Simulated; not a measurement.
# BiSe, HSE06 with spin-orbit coupling: a self-consistent calculation at fixed positions

Program: an electronic-structure code (development build), plane waves with its own PAW datasets. The cell is a known structure type with other elements put in, at an estimated volume. It was generated, and needn't be a real material.

## Input

Lengths are in Å, energies in eV and positions fractional. Keys for the starting density, mixing and convergence are left out.

```yaml
crystal:
  lattice:
    - [0.0, 3.112359, 3.112359]
    - [3.112359, 0.0, 3.112359]
    - [3.112359, 3.112359, 0.0]
  atoms:
    - { symbol: Bi, position: [0.0, 0.0, 0.0] }
    - { symbol: Se, position: [0.5, 0.5, 0.5] }
kpoints:
  mp_grid: { grid: [3, 3, 3], shift: [0, 0, 0] }
magnetization:
  noncollinear: true
  spin_orbit: true
scf:
  occupations: { method: fermi_dirac, width: 0.0295 }
hamiltonian:
  pseudopotentials: { kind: paw_fr }
  xc: hse06
basis:
  ecutwfc: 420
```

## Result

The hybrid ran on the mesh above. Its free energy and density were then corrected to a 5×5×5 mesh, by adding the change that a PBE run showed between the two meshes.

- Free energy: -17882.6932 eV per cell, -8941.3466 eV per atom (its zero depends on the PAW datasets)
- Valence electrons: 31
- k-points at the start of the run: 4
- Spin: spinor wavefunctions, with every site's spin moment under 0.01 μB

Electrons near each atom are the smooth valence density's integral over a sphere (radii in Å: Bi 1.40, Se 1.40). The spheres may overlap, only waves up to 11 Å⁻¹ are summed, and the values aren't ionic charges.

| Atom | Electrons |
|---|---|
| Bi 1 | 12.69 |
| Se 2 | 14.91 |

Long-wave Fourier components of the smooth valence density, as its integral over the cell times exp(-iG·r), in electrons:

| h k l | d, Å | Re | Im |
|---|---|---|---|
| 0 0 1 | 3.594 | -2.77 | 0.00 |
| 0 1 0 | 3.594 | -2.77 | 0.00 |
| 1 0 0 | 3.594 | -2.77 | 0.00 |
| 1 1 1 | 3.594 | -2.77 | 0.00 |
| 0 1 1 | 3.112 | 19.3 | 0.00 |
| 1 0 1 | 3.112 | 19.3 | 0.00 |
| 1 1 0 | 3.112 | 19.3 | 0.00 |
| 0 1 -1 | 2.201 | 13.7 | 0.00 |
| 1 0 -1 | 2.201 | 13.7 | 0.00 |
| 1 1 2 | 2.201 | 13.7 | 0.00 |
| 1 2 1 | 2.201 | 13.7 | 0.00 |
| 1 -1 0 | 2.201 | 13.7 | 0.00 |
| 2 1 1 | 2.201 | 13.7 | 0.00 |
| 0 1 2 | 1.877 | -3.32 | 0.00 |

A later search on this cell and these settings reached a state 13 meV per atom lower, so the state above isn't the ground state.
